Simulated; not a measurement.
# SnTiNi, r2SCAN: a self-consistent calculation at fixed positions

Program: an electronic-structure code (development build), plane waves with its own PAW datasets. The cell is a known structure type with other elements put in, then strained and with its atoms displaced. It was generated, and needn't be a real material.

## Input

Lengths are in Å, energies in eV and positions fractional. Keys for the starting density, mixing and convergence are left out.

```yaml
crystal:
  lattice:
    - [-0.020579, 2.89793, 2.976439]
    - [2.927519, -0.015248, 2.971108]
    - [2.949129, 2.91421, -0.036859]
  atoms:
    - { symbol: Sn, position: [0.583809, 0.463688, 0.442438] }
    - { symbol: Ti, position: [0.007535, 0.027363, 0.902916] }
    - { symbol: Ni, position: [0.201015, 0.290034, 0.258799] }
kpoints:
  mp_grid: { grid: [5, 5, 5], shift: [0.5, 0.5, 0.5] }
magnetization:
  spin_polarized: false
scf:
  occupations: { method: fermi_dirac }
  lower_state_search: "off"
hamiltonian:
  pseudopotentials: { kind: paw }
  xc: r2scan
basis:
  ecutwfc: 500
```

## Result

- Free energy: -14388.2667 eV per cell, -4796.0889 eV per atom (its zero depends on the PAW datasets)
- Energy extrapolated to zero smearing: -14388.2620 eV per cell
- Valence electrons: 44
- k-points at the start of the run: 63
- Spin: not polarised

Electrons near each atom are the smooth valence density's integral over a sphere (radii in Å: Sn 1.40, Ti 1.40, Ni 1.38). The spheres may overlap, only waves up to 11 Å⁻¹ are summed, and the values aren't ionic charges.

| Atom | Electrons |
|---|---|
| Sn 1 | 12.78 |
| Ti 2 | 10.98 |
| Ni 3 | 18.41 |

Long-wave Fourier components of the smooth valence density, as the integral over the cell of the density times exp(-iG·r), in electrons:

| h k l | d, Å | Re | Im |
|---|---|---|---|
| 0 0 1 | 3.436 | -2.84 | -13.1 |
| 1 0 0 | 3.411 | 4.56 | -9.60 |
| 0 1 0 | 3.403 | -4.60 | -17.4 |
| 1 1 1 | 3.380 | -1.66 | 16.9 |
| 1 1 0 | 2.992 | 1.23 | -4.77 |
| 0 1 1 | 2.948 | 0.26 | 11.6 |
| 1 0 1 | 2.914 | 0.75 | -0.90 |
| 1 0 -1 | 2.115 | 17.8 | -3.54 |
| 0 1 -1 | 2.099 | 19.7 | -6.39 |
| 1 2 1 | 2.085 | 20.7 | 0.02 |
| 2 1 1 | 2.076 | 19.9 | 2.58 |
| 1 1 2 | 2.073 | 18.4 | 5.85 |
| 1 -1 0 | 2.072 | 18.0 | 2.62 |
| 1 1 -1 | 1.810 | 0.39 | -9.75 |

This state isn't known to be the ground state. Spin polarisation was switched off, and a magnetic state may lie much lower.
